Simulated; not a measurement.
# NiCa2N2, a composed functional: a self-consistent calculation at fixed positions

Program: an electronic-structure code (development build), plane waves with its own PAW datasets. The cell is strained, with displaced atoms. It was generated, and needn't be a real material.

## Input

Lengths are in Å, energies in eV and positions fractional. Keys for the starting density, mixing and convergence are left out.

```yaml
crystal:
  lattice:
    - [0.047169, 3.681817, -0.062278]
    - [3.558448, 0.047169, 0.020465]
    - [1.767877, 1.970796, -6.097802]
  atoms:
    - { symbol: Ni, position: [0.967834, 0.96602, 0.006319], spin: 2.0 }
    - { symbol: Ca, position: [0.351445, 0.333364, 0.336116], spin: 0.0 }
    - { symbol: Ca, position: [0.652186, 0.665565, 0.703377], spin: 0.0 }
    - { symbol: "N", position: [0.149661, 0.146591, 0.735745], spin: 0.0 }
    - { symbol: "N", position: [0.828512, 0.835283, 0.287248], spin: 0.0 }
kpoints:
  mp_grid: { grid: [5, 5, 3], shift: [0, 0, 0] }
magnetization:
  spin_polarized: true
scf:
  occupations: { method: methfessel_paxton, width: 0.0894 }
hamiltonian:
  pseudopotentials: { kind: paw }
  xc:
    exchange: pbe
    correlation: pbe
    exx: { coeff: 0.353, omega: 0.152 }
basis:
  ecutwfc: 420
```

## Result

- Free energy: -10244.1810 eV per cell, -2048.8362 eV per atom (its zero depends on the PAW datasets)
- Energy extrapolated to zero smearing: -10244.1810 eV per cell
- Valence electrons: 48
- k-points at the start of the run: 38
- Spin: collinear
- Total spin moment of the cell: about 2.0 μB

Electrons near each atom are the smooth valence density's integral over a sphere (radii in Å: Ni 1.38, Ca 1.40, N 1.02). The spheres may overlap, only waves up to 11 Å⁻¹ are summed, and the values aren't ionic charges. The spin moments are the program's own, from other spheres that don't overlap.

| Atom | Electrons | Spin moment, μB |
|---|---|---|
| Ni 1 | 18.78 | 1.34 |
| Ca 2 | 8.54 | 0.02 |
| Ca 3 | 8.50 | 0.01 |
| N 4 | 5.03 | 0.19 |
| N 5 | 4.96 | 0.20 |

Long-wave Fourier components of the smooth valence density, as its integral over the cell times exp(-iG·r), in electrons:

| h k l | d, Å | Re | Im |
|---|---|---|---|
| 0 0 1 | 6.074 | 8.35 | 0.27 |
| 1 0 1 | 3.556 | 14.0 | 3.21 |
| 1 0 0 | 3.488 | 10.9 | 3.27 |
| 0 1 0 | 3.425 | 12.1 | 3.26 |
| 0 1 1 | 3.403 | 12.5 | 3.27 |
| 0 0 2 | 3.037 | -0.70 | 1.81 |
| 1 0 2 | 2.771 | 17.9 | -0.70 |
| 0 1 -1 | 2.689 | 16.7 | 3.75 |
| 1 0 -1 | 2.677 | 16.5 | 3.35 |
| 0 1 2 | 2.656 | 17.2 | -0.26 |
| 1 1 1 | 2.592 | 27.2 | 3.58 |
| 1 -1 0 | 2.524 | 27.6 | -0.21 |
| 1 1 2 | 2.397 | 8.01 | 4.84 |
| 1 1 0 | 2.371 | 4.81 | 4.47 |

This state isn't known to be the ground state.
